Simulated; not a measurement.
# P4Rb8, PBE: a self-consistent calculation at fixed positions

Program: an electronic-structure code (development build), plane waves with its own PAW datasets. The cell is disordered. It was generated, and needn't be a real material.

## Input

Lengths are in Å, energies in eV and positions fractional. Keys for the starting density, mixing and convergence are left out.

```yaml
crystal:
  lattice:
    - [7.336928, -0.985005, 1.746768]
    - [0.578779, 6.663344, 0.347961]
    - [1.075764, -0.367132, 8.249968]
  atoms:
    - { symbol: P, position: [0.870692, 0.36474, 0.036096] }
    - { symbol: P, position: [0.574833, 0.311539, 0.606992] }
    - { symbol: P, position: [0.820149, 0.15716, 0.361913] }
    - { symbol: P, position: [0.727271, 0.180224, 0.774057] }
    - { symbol: Rb, position: [0.708058, 0.717329, 0.474051] }
    - { symbol: Rb, position: [0.495515, 0.30055, 0.288059] }
    - { symbol: Rb, position: [0.141581, 0.114204, 0.668952] }
    - { symbol: Rb, position: [0.329025, 0.790727, 0.322767] }
    - { symbol: Rb, position: [0.268097, 0.372475, 0.986465] }
    - { symbol: Rb, position: [0.415153, 0.880396, 0.880521] }
    - { symbol: Rb, position: [0.802998, 0.931028, 0.06117] }
    - { symbol: Rb, position: [0.990315, 0.604578, 0.71858] }
kpoints:
  mp_grid: { grid: [3, 3, 3], shift: [0.5, 0.0, 0.5] }
magnetization:
  spin_polarized: false
scf:
  occupations: { method: fermi_dirac }
  lower_state_search: "off"
hamiltonian:
  pseudopotentials: { kind: paw }
  xc: pbe
basis:
  ecutwfc: 420
```

## Result

- Free energy: -29156.7872 eV per cell, -2429.7323 eV per atom (its zero depends on the PAW datasets)
- Energy extrapolated to zero smearing: -29156.7093 eV per cell
- Valence electrons: 92
- k-points at the start of the run: 14
- Spin: not polarised

Electrons near each atom are the smooth valence density's integral over a sphere (radii in Å: P 1.39, Rb 1.40). The spheres may overlap, only waves up to 11 Å⁻¹ are summed, and the values aren't ionic charges.

| Atom | Electrons |
|---|---|
| P 1 | 4.32 |
| P 2 | 4.50 |
| P 3 | 4.22 |
| P 4 | 4.41 |
| Rb 5 | 7.53 |
| Rb 6 | 7.59 |
| Rb 7 | 7.53 |
| Rb 8 | 7.48 |
| Rb 9 | 7.53 |
| Rb 10 | 7.53 |
| Rb 11 | 7.57 |
| Rb 12 | 7.53 |

Long-wave Fourier components of the smooth valence density, as its integral over the cell times exp(-iG·r), in electrons:

| h k l | d, Å | Re | Im |
|---|---|---|---|
| 0 0 1 | 7.772 | 1.14 | 4.42 |
| 1 0 0 | 7.096 | -5.23 | 4.27 |
| 0 1 0 | 6.690 | 4.41 | -4.77 |
| 1 0 1 | 6.536 | 6.65 | 6.27 |
| 0 1 1 | 5.155 | 2.99 | -3.57 |
| 0 1 -1 | 4.990 | 0.39 | -4.11 |
| 1 -1 0 | 4.976 | -2.12 | 1.21 |
| 1 1 0 | 4.766 | -1.89 | 2.50 |
| 1 -1 1 | 4.704 | 0.14 | 8.03 |
| 1 1 1 | 4.647 | 0.79 | -2.92 |
| 1 0 -1 | 4.498 | -1.11 | -13.8 |
| 1 0 2 | 4.080 | 4.74 | -6.30 |
| 0 0 2 | 3.886 | -1.00 | 3.86 |
| 1 -1 -1 | 3.816 | -7.08 | 12.9 |

This state isn't known to be the ground state.
